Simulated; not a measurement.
# Cu2Al2F8, r2SCAN: a self-consistent calculation at fixed positions

Program: an electronic-structure code (development build), plane waves with its own PAW datasets. The cell is a slab in vacuum. It was generated, and needn't be a real material.

## Input

Lengths are in Å, energies in eV and positions fractional. Keys for the starting density, mixing and convergence are left out.

```yaml
crystal:
  lattice:
    - [3.440127, 0.0, 0.0]
    - [0.124107, -5.060776, 0.0]
    - [0.0, 0.0, 22.88800333]
  atoms:
    - { symbol: Cu, position: [0.466911, 0.942271, 0.42200783] }
    - { symbol: Cu, position: [0.941559, 0.448105, 0.51876516] }
    - { symbol: Al, position: [0.932818, 0.384689, 0.37137359] }
    - { symbol: Al, position: [0.4746, 0.919052, 0.56097676] }
    - { symbol: F, position: [0.987468, 0.690542, 0.41807803] }
    - { symbol: F, position: [0.454149, 0.210047, 0.51775201] }
    - { symbol: F, position: [0.418165, 0.604191, 0.58922388] }
    - { symbol: F, position: [0.447861, 0.059646, 0.62862641] }
    - { symbol: F, position: [0.927829, 0.208097, 0.43897365] }
    - { symbol: F, position: [0.374023, 0.723226, 0.50023231] }
    - { symbol: F, position: [0.428127, 0.364867, 0.3780316] }
    - { symbol: F, position: [0.934992, 0.867773, 0.56011238] }
kpoints:
  mp_grid: { grid: [5, 4, 1], shift: [0.0, 0.0, 0.0] }
magnetization:
  spin_polarized: false
scf:
  occupations: { method: fermi_dirac }
  lower_state_search: "off"
hamiltonian:
  pseudopotentials: { kind: paw }
  xc: r2scan
efield:
  axis: 3
  dipole_correction: true
basis:
  ecutwfc: 500
```

## Result

- Free energy: -20823.8487 eV per cell, -1735.3207 eV per atom (its zero depends on the PAW datasets)
- Energy extrapolated to zero smearing: -20823.7071 eV per cell
- Valence electrons: 100
- k-points at the start of the run: 11
- Spin: not polarised

Electrons near each atom are the smooth valence density's integral over a sphere (radii in Å: Cu 1.40, Al 1.40, F 0.96). The spheres may overlap, only waves up to 11 Å⁻¹ are summed, and the values aren't ionic charges.

| Atom | Electrons |
|---|---|
| Cu 1 | 18.29 |
| Cu 2 | 18.14 |
| Al 3 | 3.94 |
| Al 4 | 6.34 |
| F 5 | 6.77 |
| F 6 | 6.82 |
| F 7 | 6.77 |
| F 8 | 6.71 |
| F 9 | 6.82 |
| F 10 | 6.86 |
| F 11 | 6.88 |
| F 12 | 6.93 |

Long-wave Fourier components of the smooth valence density, as its integral over the cell times exp(-iG·r), in electrons:

| h k l | d, Å | Re | Im |
|---|---|---|---|
| 0 0 1 | 22.888 | -88.7 | -6.29 |
| 0 0 2 | 11.444 | 60.1 | 9.90 |
| 0 0 3 | 7.629 | -26.4 | -9.53 |
| 0 0 4 | 5.722 | 0.01 | 5.35 |
| 0 1 0 | 5.061 | 0.94 | 1.82 |
| 0 1 1 | 4.941 | -1.00 | -3.53 |
| 0 1 -1 | 4.941 | 2.26 | -0.98 |
| 0 1 2 | 4.628 | -2.74 | 7.92 |
| 0 1 -2 | 4.628 | -6.89 | -2.66 |
| 0 0 5 | 4.578 | 12.8 | 1.81 |
| 0 1 3 | 4.217 | 9.22 | -13.1 |
| 0 1 -3 | 4.217 | 11.3 | 11.1 |
| 0 0 6 | 3.815 | -13.0 | -10.8 |
| 0 1 4 | 3.791 | -16.1 | 15.1 |

This state isn't known to be the ground state.
